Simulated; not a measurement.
# Sc2F6, PBE: a self-consistent calculation at fixed positions

Program: an electronic-structure code (development build), plane waves with its own PAW datasets. The cell is a known structure type with other elements put in, at an estimated volume. It was generated, and needn't be a real material.

## Input

Lengths are in Å, energies in eV and positions fractional. Keys for the starting density, mixing and convergence are left out.

```yaml
crystal:
  lattice:
    - [5.09474, 0.0, 0.0]
    - [-2.54737, 4.412177, 0.0]
    - [-2.54737, 1.470726, 4.624688]
  atoms:
    - { symbol: Sc, position: [0.0, 0.0, 0.0] }
    - { symbol: Sc, position: [0.5, 0.5, 0.5] }
    - { symbol: F, position: [0.8838, 0.75, 0.75] }
    - { symbol: F, position: [0.25, 0.3838, 0.75] }
    - { symbol: F, position: [0.6162, 0.1162, 0.75] }
    - { symbol: F, position: [0.1162, 0.25, 0.25] }
    - { symbol: F, position: [0.75, 0.6162, 0.25] }
    - { symbol: F, position: [0.3838, 0.8838, 0.25] }
kpoints:
  mp_grid: { grid: [4, 4, 4], shift: [0.0, 0.0, 0.5] }
magnetization:
  spin_polarized: false
scf:
  occupations: { method: fermi_dirac, width: 0.1343 }
  lower_state_search: "off"
hamiltonian:
  pseudopotentials: { kind: paw }
  xc: pbe
basis:
  ecutwfc: 420
```

## Result

- Free energy: -9136.4582 eV per cell, -1142.0573 eV per atom (its zero depends on the PAW datasets)
- Energy extrapolated to zero smearing: -9136.4582 eV per cell
- Valence electrons: 64
- k-points at the start of the run: 10
- Spin: not polarised

Electrons near each atom are the smooth valence density's integral over a sphere (radii in Å: Sc 1.40, F 0.96). The spheres may overlap, only waves up to 11 Å⁻¹ are summed, and the values aren't ionic charges.

| Atom | Electrons |
|---|---|
| Sc 1 | 10.32 |
| Sc 2 | 10.32 |
| F 3 | 6.76 |
| F 4 | 6.76 |
| F 5 | 6.76 |
| F 6 | 6.76 |
| F 7 | 6.76 |
| F 8 | 6.76 |

Long-wave Fourier components of the smooth valence density, as its integral over the cell times exp(-iG·r), in electrons:

| h k l | d, Å | Re | Im |
|---|---|---|---|
| 0 1 1 | 3.723 | 18.5 | 0.00 |
| 1 0 -1 | 3.723 | 18.5 | 0.00 |
| 1 -1 0 | 3.723 | 18.5 | 0.00 |
| 0 1 -1 | 2.727 | 8.04 | 0.00 |
| 1 0 1 | 2.727 | 8.04 | 0.00 |
| 1 -1 -2 | 2.727 | 8.04 | 0.00 |
| 1 1 0 | 2.547 | -3.49 | 0.00 |
| 1 -2 -1 | 2.547 | -3.49 | 0.00 |
| 2 -1 -1 | 2.547 | -3.49 | 0.00 |
| 0 0 2 | 2.312 | -17.9 | 0.00 |
| 1 1 1 | 2.231 | -22.2 | 0.00 |
| 1 1 -1 | 2.231 | 22.2 | 0.00 |
| 1 -2 0 | 2.231 | -22.2 | 0.00 |
| 1 -2 -2 | 2.231 | 22.2 | 0.00 |

This state isn't known to be the ground state.
